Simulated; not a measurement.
# Bi2PrBrO4, a composed functional: a self-consistent calculation at fixed positions

Program: an electronic-structure code (development build), plane waves with its own PAW datasets. The cell is a slab in vacuum. It was generated, and needn't be a real material.

## Input

Lengths are in Å, energies in eV and positions fractional. Keys for the starting density, mixing and convergence are left out.

```yaml
crystal:
  lattice:
    - [3.930342, 0.0, 0.0]
    - [0.024372, 3.937974, 0.0]
    - [0.0, 0.0, 24.6451864]
  atoms:
    - { symbol: Bi, position: [0.465874, 0.519522, 0.6166374] }
    - { symbol: Bi, position: [0.522854, 0.492405, 0.44391291] }
    - { symbol: Pr, position: [0.002642, 0.983599, 0.34489494] }
    - { symbol: Br, position: [0.985748, 0.976364, 0.52977469] }
    - { symbol: O, position: [0.471075, 0.020865, 0.65510506] }
    - { symbol: O, position: [0.984888, 0.5095, 0.65316042] }
    - { symbol: O, position: [0.496734, 7.9e-05, 0.40484765] }
    - { symbol: O, position: [0.010434, 0.492649, 0.40512949] }
kpoints:
  mp_grid: { grid: [5, 5, 1], shift: [0.5, 0.5, 0.0] }
magnetization:
  spin_polarized: false
scf:
  occupations: { method: fermi_dirac }
  lower_state_search: "off"
hamiltonian:
  pseudopotentials: { kind: paw }
  xc: { exchange: rpw86, correlation: lda }
efield:
  axis: 3
  dipole_correction: true
  amplitude: -0.192
basis:
  ecutwfc: 420
```

## Result

- Free energy: -37401.3078 eV per cell, -4675.1635 eV per atom (its zero depends on the PAW datasets)
- Energy extrapolated to zero smearing: -37401.0362 eV per cell
- Valence electrons: 74
- k-points at the start of the run: 13
- Spin: not polarised

Electrons near each atom are the smooth valence density's integral over a sphere (radii in Å: Bi 1.40, Pr 1.40, Br 1.40, O 0.95). The spheres may overlap, only waves up to 11 Å⁻¹ are summed, and the values aren't ionic charges.

| Atom | Electrons |
|---|---|
| Bi 1 | 12.79 |
| Bi 2 | 12.78 |
| Pr 3 | 10.41 |
| Br 4 | 6.10 |
| O 5 | 5.51 |
| O 6 | 5.53 |
| O 7 | 5.77 |
| O 8 | 5.77 |

Long-wave Fourier components of the smooth valence density, as its integral over the cell times exp(-iG·r), in electrons:

| h k l | d, Å | Re | Im |
|---|---|---|---|
| 0 0 1 | 24.645 | -55.5 | -1.26 |
| 0 0 2 | 12.323 | 14.1 | 3.89 |
| 0 0 3 | 8.215 | 20.8 | -8.70 |
| 0 0 4 | 6.161 | -29.9 | 14.1 |
| 0 0 5 | 4.929 | 16.7 | -15.9 |
| 0 0 6 | 4.107 | 0.51 | 11.1 |
| 0 1 0 | 3.938 | -7.79 | 1.53 |
| 1 0 0 | 3.930 | -7.38 | -1.28 |
| 0 1 1 | 3.889 | 7.80 | -9.50 |
| 0 1 -1 | 3.889 | 8.34 | 7.29 |
| 1 0 1 | 3.881 | 9.45 | -7.78 |
| 1 0 -1 | 3.881 | 5.87 | 8.83 |
| 0 1 2 | 3.751 | -6.46 | 8.71 |
| 0 1 -2 | 3.751 | -8.17 | -8.43 |

This state isn't known to be the ground state.
